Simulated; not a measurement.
# Ca2Cr2O8, a composed functional: a self-consistent calculation at fixed positions

Program: an electronic-structure code (development build), plane waves with its own PAW datasets. The cell matches entry 1010939 of the Crystallography Open Database, at 0.985 times its volume per atom.

## Input

Lengths are in Å, energies in eV and positions fractional. Keys for the starting density, mixing and convergence are left out.

```yaml
crystal:
  lattice:
    - [-3.607094, 3.607094, 3.154341]
    - [3.607094, -3.607094, 3.154341]
    - [3.607094, 3.607094, -3.154341]
  atoms:
    - { symbol: Ca, position: [0.0, 0.0, 0.0] }
    - { symbol: Ca, position: [0.75, 0.25, 0.5] }
    - { symbol: Cr, position: [0.5, 0.5, 0.0] }
    - { symbol: Cr, position: [0.25, 0.75, 0.5] }
    - { symbol: O, position: [0.51, 0.34, 0.17] }
    - { symbol: O, position: [0.09, 0.42, 0.33] }
    - { symbol: O, position: [0.17, 0.34, 0.83] }
    - { symbol: O, position: [0.09, 0.76, 0.67] }
    - { symbol: O, position: [0.24, 0.91, 0.33] }
    - { symbol: O, position: [0.66, 0.49, 0.83] }
    - { symbol: O, position: [0.58, 0.91, 0.67] }
    - { symbol: O, position: [0.66, 0.83, 0.17] }
kpoints:
  mp_grid: { grid: [4, 4, 4], shift: [0.0, 0.0, 0.0] }
magnetization:
  spin_polarized: false
scf:
  occupations: { method: fermi_dirac }
  lower_state_search: "off"
hamiltonian:
  pseudopotentials: { kind: paw }
  xc:
    exchange: { pbe: { weight: 1.0, kappa: 1.181, mu: 0.1448 } }
    correlation: { pbe: { weight: 1.0, beta: 0.0768 } }
basis:
  ecutwfc: 420
```

## Result

- Free energy: -14797.0147 eV per cell, -1233.0846 eV per atom (its zero depends on the PAW datasets)
- Energy extrapolated to zero smearing: -14797.0147 eV per cell
- Valence electrons: 96
- k-points at the start of the run: 13
- Spin: not polarised

Electrons near each atom are the smooth valence density's integral over a sphere (radii in Å: Ca 1.40, Cr 1.40, O 0.95). The spheres may overlap, only waves up to 11 Å⁻¹ are summed, and the values aren't ionic charges.

| Atom | Electrons |
|---|---|
| Ca 1 | 8.46 |
| Ca 2 | 8.46 |
| Cr 3 | 17.93 |
| Cr 4 | 17.93 |
| O 5 | 5.79 |
| O 6 | 5.79 |
| O 7 | 5.79 |
| O 8 | 5.79 |
| O 9 | 5.79 |
| O 10 | 5.79 |
| O 11 | 5.79 |
| O 12 | 5.79 |

Long-wave Fourier components of the smooth valence density, as its integral over the cell times exp(-iG·r), in electrons:

| h k l | d, Å | Re | Im |
|---|---|---|---|
| 0 1 0 | 4.749 | -7.80 | 7.80 |
| 0 1 -1 | 4.749 | -7.80 | -7.80 |
| 1 0 0 | 4.749 | -7.80 | -7.80 |
| 1 0 -1 | 4.749 | -7.80 | 7.80 |
| 1 -1 1 | 3.607 | 42.3 | 0.00 |
| 1 -1 -1 | 3.607 | 42.3 | 0.00 |
| 0 1 1 | 2.873 | -10.7 | -10.7 |
| 0 1 -2 | 2.873 | -10.7 | 10.7 |
| 1 0 1 | 2.873 | -10.7 | 10.7 |
| 1 0 -2 | 2.873 | -10.7 | -10.7 |
| 1 -2 0 | 2.873 | -10.7 | 10.7 |
| 1 -2 1 | 2.873 | -10.7 | -10.7 |
| 2 -1 0 | 2.873 | -10.7 | 10.7 |
| 2 -1 -1 | 2.873 | -10.7 | -10.7 |

This state isn't known to be the ground state.
